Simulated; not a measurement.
# CuNi, PBE: a self-consistent calculation at fixed positions

Program: an electronic-structure code (development build), plane waves with its own PAW datasets. The cell is a known structure type with other elements put in, at an estimated volume. It was generated, and needn't be a real material.

## Input

Lengths are in Å, energies in eV and positions fractional. Keys for the starting density, mixing and convergence are left out.

```yaml
crystal:
  lattice:
    - [2.810028, 0.0, 0.0]
    - [0.0, 2.810028, 0.0]
    - [0.0, 0.0, 2.810028]
  atoms:
    - { symbol: Cu, position: [0.0, 0.0, 0.0] }
    - { symbol: Ni, position: [0.5, 0.5, 0.5] }
kpoints:
  mp_grid: { grid: [6, 6, 6], shift: [0.0, 0.0, 0.0] }
magnetization:
  spin_polarized: false
scf:
  occupations: { method: fermi_dirac }
  lower_state_search: "off"
hamiltonian:
  pseudopotentials: { kind: paw }
  xc: pbe
basis:
  ecutwfc: 420
```

## Result

- Free energy: -12464.7227 eV per cell, -6232.3613 eV per atom (its zero depends on the PAW datasets)
- Energy extrapolated to zero smearing: -12464.6801 eV per cell
- Valence electrons: 37
- k-points at the start of the run: 20
- Spin: not polarised

Electrons near each atom are the smooth valence density's integral over a sphere (radii in Å: Cu 1.40, Ni 1.38). The spheres may overlap, only waves up to 11 Å⁻¹ are summed, and the values aren't ionic charges.

| Atom | Electrons |
|---|---|
| Cu 1 | 18.92 |
| Ni 2 | 17.83 |

Long-wave Fourier components of the smooth valence density, as the integral over the cell of the density times exp(-iG·r), in electrons:

| h k l | d, Å | Re | Im |
|---|---|---|---|
| 0 0 1 | 2.810 | 0.94 | 0.00 |
| 0 1 0 | 2.810 | 0.94 | 0.00 |
| 1 0 0 | 2.810 | 0.94 | 0.00 |
| 0 1 1 | 1.987 | 21.7 | 0.00 |
| 0 1 -1 | 1.987 | 21.7 | 0.00 |
| 1 0 1 | 1.987 | 21.7 | 0.00 |
| 1 0 -1 | 1.987 | 21.7 | 0.00 |
| 1 1 0 | 1.987 | 21.7 | 0.00 |
| 1 -1 0 | 1.987 | 21.7 | 0.00 |
| 1 1 1 | 1.622 | 0.78 | 0.00 |
| 1 1 -1 | 1.622 | 0.78 | 0.00 |
| 1 -1 1 | 1.622 | 0.78 | 0.00 |
| 1 -1 -1 | 1.622 | 0.78 | 0.00 |
| 0 0 2 | 1.405 | 15.1 | 0.00 |

This state isn't known to be the ground state. Spin polarisation was switched off, and a magnetic state may lie much lower.
